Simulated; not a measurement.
# Dy2Ru2As2O2, r2SCAN: a self-consistent calculation at fixed positions

Program: an electronic-structure code (development build), plane waves with its own PAW datasets. The cell matches entry 4329932 of the Crystallography Open Database, at 1.000 times its volume per atom.

## Input

Lengths are in Å, energies in eV and positions fractional. Keys for the starting density, mixing and convergence are left out.

```yaml
crystal:
  lattice:
    - [4.020781, 0.0, 0.0]
    - [0.0, 4.008359, 0.0]
    - [0.0, 0.0, 8.005727]
  atoms:
    - { symbol: Dy, position: [0.25, 0.25, 0.13183] }
    - { symbol: Dy, position: [0.75, 0.75, 0.86817] }
    - { symbol: Ru, position: [0.75, 0.25, 0.5007] }
    - { symbol: Ru, position: [0.25, 0.75, 0.4993] }
    - { symbol: As, position: [0.25, 0.25, 0.6682] }
    - { symbol: As, position: [0.75, 0.75, 0.3318] }
    - { symbol: O, position: [0.75, 0.25, 0.991] }
    - { symbol: O, position: [0.25, 0.75, 0.009] }
kpoints:
  mp_grid: { grid: [5, 5, 3], shift: [0.0, 0.5, 0.0] }
magnetization:
  spin_polarized: false
scf:
  occupations: { method: fermi_dirac }
  lower_state_search: standard
hamiltonian:
  pseudopotentials: { kind: paw }
  xc: r2scan
basis:
  ecutwfc: 500
```

## Result

- Free energy: -43884.9893 eV per cell, -5485.6237 eV per atom (its zero depends on the PAW datasets)
- Energy extrapolated to zero smearing: -43884.6993 eV per cell
- Valence electrons: 114
- k-points at the start of the run: 38 (the crystal's symmetry wasn't imposed)
- Spin: not polarised

Electrons near each atom are the smooth valence density's integral over a sphere (radii in Å: Dy 1.40, Ru 1.40, As 1.40, O 0.95). The spheres may overlap, only waves up to 11 Å⁻¹ are summed, and the values aren't ionic charges.

| Atom | Electrons |
|---|---|
| Dy 1 | 17.90 |
| Dy 2 | 17.90 |
| Ru 3 | 15.46 |
| Ru 4 | 15.46 |
| As 5 | 14.58 |
| As 6 | 14.58 |
| O 7 | 5.76 |
| O 8 | 5.76 |

Long-wave Fourier components of the smooth valence density, as its integral over the cell times exp(-iG·r), in electrons:

| h k l | d, Å | Re | Im |
|---|---|---|---|
| 0 0 1 | 8.006 | -6.96 | 0.00 |
| 1 0 0 | 4.021 | -0.02 | 0.00 |
| 0 0 2 | 4.003 | 19.5 | 0.00 |
| 1 0 1 | 3.593 | -1.99 | 0.00 |
| 1 0 -1 | 3.593 | 1.96 | 0.00 |
| 0 1 1 | 3.584 | -0.62 | 0.00 |
| 0 1 -1 | 3.584 | 0.62 | 0.00 |
| 1 1 0 | 2.839 | -16.4 | 0.00 |
| 1 -1 0 | 2.839 | 16.4 | 0.00 |
| 1 0 2 | 2.837 | -41.5 | 0.00 |
| 1 0 -2 | 2.837 | 41.5 | 0.00 |
| 0 1 2 | 2.832 | -39.8 | 0.00 |
| 0 1 -2 | 2.832 | 39.8 | 0.00 |
| 1 1 1 | 2.675 | -15.3 | 0.00 |

This state isn't known to be the ground state.
